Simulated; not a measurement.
# Mn3ZnN, a composed functional: a self-consistent calculation at fixed positions

Program: an electronic-structure code (development build), plane waves with its own PAW datasets. The cell matches entry 1009051 of the Crystallography Open Database, at 1.008 times its volume per atom.

## Input

Lengths are in Å, energies in eV and positions fractional. Keys for the starting density, mixing and convergence are left out.

```yaml
crystal:
  lattice:
    - [3.912908, 0.0, 0.0]
    - [0.0, 3.912908, 0.0]
    - [0.0, 0.0, 3.912908]
  atoms:
    - { symbol: Mn, position: [0.0, 0.5, 0.5], spin: 3.15 }
    - { symbol: Mn, position: [0.5, 0.0, 0.5], spin: 3.15 }
    - { symbol: Mn, position: [0.5, 0.5, 0.0], spin: 3.15 }
    - { symbol: Zn, position: [0.0, 0.0, 0.0] }
    - { symbol: "N", position: [0.5, 0.5, 0.5] }
  symmetry: { detect: false, time_reversal: true }
kpoints:
  mp_grid: { grid: [5, 5, 5], shift: [0, 0, 0] }
magnetization:
  spin_polarized: true
scf:
  occupations: { method: fermi_dirac, width: 0.0172 }
hamiltonian:
  pseudopotentials: { kind: paw }
  xc: { preset: r2scan0, exx: 0.078 }
basis:
  ecutwfc: 500
```

## Result

- Free energy: -15422.0356 eV per cell, -3084.4071 eV per atom (its zero depends on the PAW datasets)
- Valence electrons: 62
- Spin: collinear
- Total spin moment of the cell: about 10.6 μB

Electrons near each atom are the smooth valence density's integral over a sphere (radii in Å: Mn 1.40, Zn 1.40, N 1.02). The spheres may overlap, only waves up to 11 Å⁻¹ are summed, and the values aren't ionic charges. The spin moments are the program's own, from other spheres that don't overlap.

| Atom | Electrons | Spin moment, μB |
|---|---|---|
| Mn 1 | 14.82 | 3.19 |
| Mn 2 | 14.82 | 3.19 |
| Mn 3 | 14.81 | 3.21 |
| Zn 4 | 11.50 | -0.21 |
| N 5 | 5.26 | -0.05 |

Long-wave Fourier components of the smooth valence density, as its integral over the cell times exp(-iG·r), in electrons:

| h k l | d, Å | Re | Im |
|---|---|---|---|
| 0 0 1 | 3.913 | -6.21 | 0.00 |
| 0 1 0 | 3.913 | -6.20 | 0.00 |
| 1 0 0 | 3.913 | -6.20 | 0.00 |
| 0 1 1 | 2.767 | 1.37 | 0.00 |
| 0 1 -1 | 2.767 | 1.37 | 0.00 |
| 1 0 1 | 2.767 | 1.37 | 0.00 |
| 1 0 -1 | 2.767 | 1.37 | 0.00 |
| 1 1 0 | 2.767 | 1.37 | 0.00 |
| 1 -1 0 | 2.767 | 1.37 | 0.00 |
| 1 1 1 | 2.259 | 29.7 | 0.00 |
| 1 1 -1 | 2.259 | 29.7 | 0.00 |
| 1 -1 1 | 2.259 | 29.7 | 0.00 |
| 1 -1 -1 | 2.259 | 29.7 | 0.00 |
| 0 0 2 | 1.956 | 30.4 | 0.00 |

This state isn't known to be the ground state.
